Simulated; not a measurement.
# Si4Rh4Ca2, PBE: a self-consistent calculation at fixed positions

Program: an electronic-structure code (development build), plane waves with its own PAW datasets. The cell is a known structure type with other elements put in, at an estimated volume. It was generated, and needn't be a real material.

## Input

Lengths are in Å, energies in eV and positions fractional. Keys for the starting density, mixing and convergence are left out.

```yaml
crystal:
  lattice:
    - [0.0, 4.910488, 3.117526]
    - [0.0, -4.910488, 3.117526]
    - [5.690268, 0.0, -3.117526]
  atoms:
    - { symbol: Si, position: [0.3202, 0.6798, 0.0] }
    - { symbol: Si, position: [0.6798, 0.3202, 0.0] }
    - { symbol: Si, position: [0.4298, 0.5702, 0.5] }
    - { symbol: Si, position: [0.0702, 0.9298, 0.5] }
    - { symbol: Rh, position: [0.371, 0.371, 0.742] }
    - { symbol: Rh, position: [0.629, 0.629, 0.258] }
    - { symbol: Rh, position: [0.379, 0.879, 0.758] }
    - { symbol: Rh, position: [0.121, 0.621, 0.242] }
    - { symbol: Ca, position: [0.0, 0.0, 0.0] }
    - { symbol: Ca, position: [0.75, 0.25, 0.5] }
kpoints:
  mp_grid: { grid: [4, 4, 3], shift: [0.0, 0.0, 0.0] }
magnetization:
  spin_polarized: false
scf:
  occupations: { method: fermi_dirac }
  lower_state_search: "off"
hamiltonian:
  pseudopotentials: { kind: paw }
  xc: pbe
basis:
  ecutwfc: 420
```

## Result

- Free energy: -31795.9553 eV per cell, -3179.5955 eV per atom (its zero depends on the PAW datasets)
- Energy extrapolated to zero smearing: -31795.8874 eV per cell
- Valence electrons: 104
- k-points at the start of the run: 17
- Spin: not polarised

Electrons near each atom are the smooth valence density's integral over a sphere (radii in Å: Si 1.40, Rh 1.40, Ca 1.40). The spheres may overlap, only waves up to 11 Å⁻¹ are summed, and the values aren't ionic charges.

| Atom | Electrons |
|---|---|
| Si 1 | 4.28 |
| Si 2 | 4.28 |
| Si 3 | 4.28 |
| Si 4 | 4.28 |
| Rh 5 | 16.88 |
| Rh 6 | 16.88 |
| Rh 7 | 16.88 |
| Rh 8 | 16.88 |
| Ca 9 | 8.41 |
| Ca 10 | 8.41 |

Long-wave Fourier components of the smooth valence density, as its integral over the cell times exp(-iG·r), in electrons:

| h k l | d, Å | Re | Im |
|---|---|---|---|
| 0 1 0 | 4.777 | -13.9 | 13.9 |
| 0 1 -1 | 4.777 | -13.9 | -13.9 |
| 1 0 0 | 4.777 | -13.9 | -13.9 |
| 1 0 -1 | 4.777 | -13.9 | 13.9 |
| 1 -1 1 | 3.718 | 6.02 | 0.00 |
| 1 -1 -1 | 3.718 | 6.02 | 0.00 |
| 0 1 1 | 3.078 | 21.4 | 21.4 |
| 0 1 -2 | 3.078 | 21.4 | -21.4 |
| 1 0 1 | 3.078 | 21.4 | -21.4 |
| 1 0 -2 | 3.078 | 21.4 | 21.4 |
| 0 0 2 | 2.845 | -26.2 | 0.00 |
| 1 -2 0 | 2.809 | -7.02 | 7.02 |
| 1 -2 1 | 2.809 | -7.03 | -7.03 |
| 2 -1 0 | 2.809 | -7.02 | 7.02 |

This state isn't known to be the ground state.
